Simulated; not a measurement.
# Pd4Sb4, r2SCAN: a self-consistent calculation at fixed positions

Program: an electronic-structure code (development build), plane waves with its own PAW datasets. The cell is a known structure type with other elements put in, at an estimated volume. It was generated, and needn't be a real material.

## Input

Lengths are in Å, energies in eV and positions fractional. Keys for the starting density, mixing and convergence are left out.

```yaml
crystal:
  lattice:
    - [5.956935, 0.0, 0.0]
    - [0.0, 3.6999, 0.0]
    - [0.0, 0.0, 6.575434]
  atoms:
    - { symbol: Pd, position: [0.0053, 0.25, 0.2037] }
    - { symbol: Pd, position: [0.4947, 0.75, 0.7037] }
    - { symbol: Pd, position: [0.5053, 0.25, 0.2963] }
    - { symbol: Pd, position: [0.9947, 0.75, 0.7963] }
    - { symbol: Sb, position: [0.1992, 0.25, 0.5808] }
    - { symbol: Sb, position: [0.3008, 0.75, 0.0808] }
    - { symbol: Sb, position: [0.6992, 0.25, 0.9192] }
    - { symbol: Sb, position: [0.8008, 0.75, 0.4192] }
kpoints:
  mp_grid: { grid: [3, 5, 3], shift: [0.0, 0.5, 0.5] }
magnetization:
  spin_polarized: false
scf:
  occupations: { method: gaussian, width: 0.2971 }
  lower_state_search: "off"
hamiltonian:
  pseudopotentials: { kind: paw }
  xc: r2scan
basis:
  ecutwfc: 500
```

## Result

- Free energy: -53941.3866 eV per cell, -6742.6733 eV per atom (its zero depends on the PAW datasets)
- Energy extrapolated to zero smearing: -53941.3100 eV per cell
- Valence electrons: 132
- k-points at the start of the run: 12
- Spin: not polarised

Electrons near each atom are the smooth valence density's integral over a sphere (radii in Å: Pd 1.40, Sb 1.40). The spheres may overlap, only waves up to 11 Å⁻¹ are summed, and the values aren't ionic charges.

| Atom | Electrons |
|---|---|
| Pd 1 | 17.61 |
| Pd 2 | 17.61 |
| Pd 3 | 17.61 |
| Pd 4 | 17.61 |
| Sb 5 | 13.32 |
| Sb 6 | 13.32 |
| Sb 7 | 13.32 |
| Sb 8 | 13.32 |

Long-wave Fourier components of the smooth valence density, as the integral over the cell of the density times exp(-iG·r), in electrons:

| h k l | d, Å | Re | Im |
|---|---|---|---|
| 1 0 1 | 4.415 | 4.23 | 0.00 |
| 1 0 -1 | 4.415 | 4.23 | 0.00 |
| 0 0 2 | 3.288 | -21.7 | 0.00 |
| 0 1 1 | 3.224 | -29.0 | 0.00 |
| 0 1 -1 | 3.224 | 29.0 | 0.00 |
| 2 0 0 | 2.978 | 18.2 | 0.00 |
| 1 0 2 | 2.878 | -28.4 | 0.00 |
| 1 0 -2 | 2.878 | 28.4 | 0.00 |
| 1 1 1 | 2.836 | 27.6 | 0.00 |
| 1 1 -1 | 2.836 | 27.6 | 0.00 |
| 1 -1 1 | 2.836 | -27.6 | 0.00 |
| 1 -1 -1 | 2.836 | -27.6 | 0.00 |
| 2 0 1 | 2.713 | 6.74 | 0.00 |
| 2 0 -1 | 2.713 | -6.74 | 0.00 |

This state isn't known to be the ground state.
